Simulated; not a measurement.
# Er2Si4Co2, r2SCAN +U: a self-consistent calculation at fixed positions

Program: an electronic-structure code (development build), plane waves with its own PAW datasets. The cell is a known structure type with other elements put in, at an estimated volume. It was generated, and needn't be a real material.

## Input

Lengths are in Å, energies in eV and positions fractional. Keys for the starting density, mixing and convergence are left out.

```yaml
crystal:
  lattice:
    - [3.91986538, 0.0, 0.0]
    - [1.95993219, -8.00122952, 0.0]
    - [0.0, 0.0, -3.88198207]
  atoms:
    - { symbol: Er, position: [0.108, 0.784, 0.75], spin: 3.0 }
    - { symbol: Er, position: [0.892, 0.216, 0.25], spin: -3.0 }
    - { symbol: Si, position: [0.2534, 0.4932, 0.25], spin: 0.0 }
    - { symbol: Si, position: [0.7466, 0.5068, 0.75], spin: 0.0 }
    - { symbol: Si, position: [0.4581, 0.0838, 0.75], spin: 0.0 }
    - { symbol: Si, position: [0.5419, 0.9162, 0.25], spin: 0.0 }
    - { symbol: Co, position: [0.6801, 0.6398, 0.25], spin: 3.0 }
    - { symbol: Co, position: [0.3199, 0.3602, 0.75], spin: -3.0 }
kpoints:
  mp_grid: { grid: [5, 3, 5], shift: [0.0, 0.0, 0.0] }
magnetization:
  spin_polarized: true
scf:
  occupations: { method: fermi_dirac }
hamiltonian:
  pseudopotentials: { kind: paw }
  xc: r2scan
  hubbard:
    projectors: all-electron-ortho-atomic
    sites:
      - { species: Co, l: d, u_eff: 1.91 }
      - { species: Er, l: f, u_eff: 5.71 }
basis:
  ecutwfc: 500
```

## Result

- Free energy: -37021.2251 eV per cell, -4627.6531 eV per atom (its zero depends on the PAW datasets)
- Energy extrapolated to zero smearing: -37021.1686 eV per cell
- Valence electrons: 94
- k-points at the start of the run: 38 (the crystal's symmetry wasn't imposed)
- Spin: collinear
- Total spin moment of the cell: about 0.0 μB

Electrons near each atom are the smooth valence density's integral over a sphere (radii in Å: Er 1.40, Si 1.40, Co 1.39). The spheres may overlap, only waves up to 11 Å⁻¹ are summed, and the values aren't ionic charges. The spin moments are the program's own, from other spheres that don't overlap.

| Atom | Electrons | Spin moment, μB |
|---|---|---|
| Er 1 | 19.88 | 3.05 |
| Er 2 | 19.88 | -3.05 |
| Si 3 | 3.98 | 0.00 |
| Si 4 | 3.98 | 0.00 |
| Si 5 | 3.73 | 0.00 |
| Si 6 | 3.73 | 0.00 |
| Co 7 | 17.58 | 0.03 |
| Co 8 | 17.58 | -0.03 |

Long-wave Fourier components of the smooth valence density, as its integral over the cell times exp(-iG·r), in electrons:

| h k l | d, Å | Re | Im |
|---|---|---|---|
| 0 1 0 | 8.001 | -13.0 | 0.00 |
| 0 2 0 | 4.001 | -30.2 | 0.00 |
| 1 0 0 | 3.807 | 9.98 | 0.00 |
| 1 1 0 | 3.807 | 9.98 | 0.00 |
| 0 1 1 | 3.493 | -8.23 | 0.00 |
| 0 1 -1 | 3.493 | 8.23 | 0.00 |
| 1 -1 0 | 3.159 | 10.4 | 0.00 |
| 1 2 0 | 3.159 | 10.4 | 0.00 |
| 0 2 1 | 2.786 | -33.6 | 0.00 |
| 0 2 -1 | 2.786 | 33.6 | 0.00 |
| 1 0 1 | 2.718 | 37.4 | 0.00 |
| 1 0 -1 | 2.718 | -37.4 | 0.00 |
| 1 1 1 | 2.718 | -37.4 | 0.00 |
| 1 1 -1 | 2.718 | 37.4 | 0.00 |

This state isn't known to be the ground state. An open f shell has many self-consistent states, and a run often ends in a higher one.
